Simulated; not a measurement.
# CCe3Tl, PBE: a self-consistent calculation at fixed positions

Program: an electronic-structure code (development build), plane waves with its own PAW datasets. The cell is disordered. It was generated, and needn't be a real material.

## Input

Lengths are in Å, energies in eV and positions fractional. Keys for the starting density, mixing and convergence are left out.

```yaml
crystal:
  lattice:
    - [5.669098, 0.669111, 0.637102]
    - [-0.619122, 5.915393, 0.057909]
    - [0.059786, 1.013535, 4.408627]
  atoms:
    - { symbol: C, position: [0.634857, 0.34305, 0.50574] }
    - { symbol: Ce, position: [0.375424, 0.155867, 0.054552] }
    - { symbol: Ce, position: [0.079387, 0.489853, 0.495783] }
    - { symbol: Ce, position: [0.89629, 0.896635, 0.896042] }
    - { symbol: Tl, position: [0.552328, 0.734208, 0.511941] }
kpoints:
  mp_grid: { grid: [3, 3, 4], shift: [0.0, 0.5, 0.0] }
magnetization:
  spin_polarized: false
scf:
  occupations: { method: fermi_dirac }
  lower_state_search: "off"
hamiltonian:
  pseudopotentials: { kind: paw }
  xc: pbe
basis:
  ecutwfc: 420
```

## Result

- Free energy: -31418.3268 eV per cell, -6283.6654 eV per atom (its zero depends on the PAW datasets)
- Energy extrapolated to zero smearing: -31417.9770 eV per cell
- Valence electrons: 53
- k-points at the start of the run: 19
- Spin: not polarised

Electrons near each atom are the smooth valence density's integral over a sphere (radii in Å: C 1.06, Ce 1.40, Tl 1.40). The spheres may overlap, only waves up to 11 Å⁻¹ are summed, and the values aren't ionic charges.

| Atom | Electrons |
|---|---|
| C 1 | 3.31 |
| Ce 2 | 9.34 |
| Ce 3 | 9.37 |
| Ce 4 | 9.38 |
| Tl 5 | 11.47 |

Long-wave Fourier components of the smooth valence density, as its integral over the cell times exp(-iG·r), in electrons:

| h k l | d, Å | Re | Im |
|---|---|---|---|
| 0 1 0 | 5.786 | 0.18 | 5.15 |
| 1 0 0 | 5.680 | -3.88 | 0.98 |
| 0 0 1 | 4.353 | -7.27 | 2.60 |
| 1 -1 0 | 4.096 | 5.21 | 2.21 |
| 1 1 0 | 4.012 | -9.96 | 2.32 |
| 0 1 1 | 3.945 | 11.9 | -5.85 |
| 1 0 1 | 3.732 | 0.14 | 0.58 |
| 1 1 1 | 3.439 | -2.07 | 13.0 |
| 1 0 -1 | 3.232 | 7.37 | -5.77 |
| 0 1 -1 | 3.146 | 16.2 | -7.78 |
| 1 -1 -1 | 3.072 | 8.19 | -13.8 |
| 1 -1 1 | 2.901 | 3.95 | -7.33 |
| 0 2 0 | 2.893 | -3.78 | 1.59 |
| 2 0 0 | 2.840 | 8.16 | -1.41 |

This state isn't known to be the ground state.
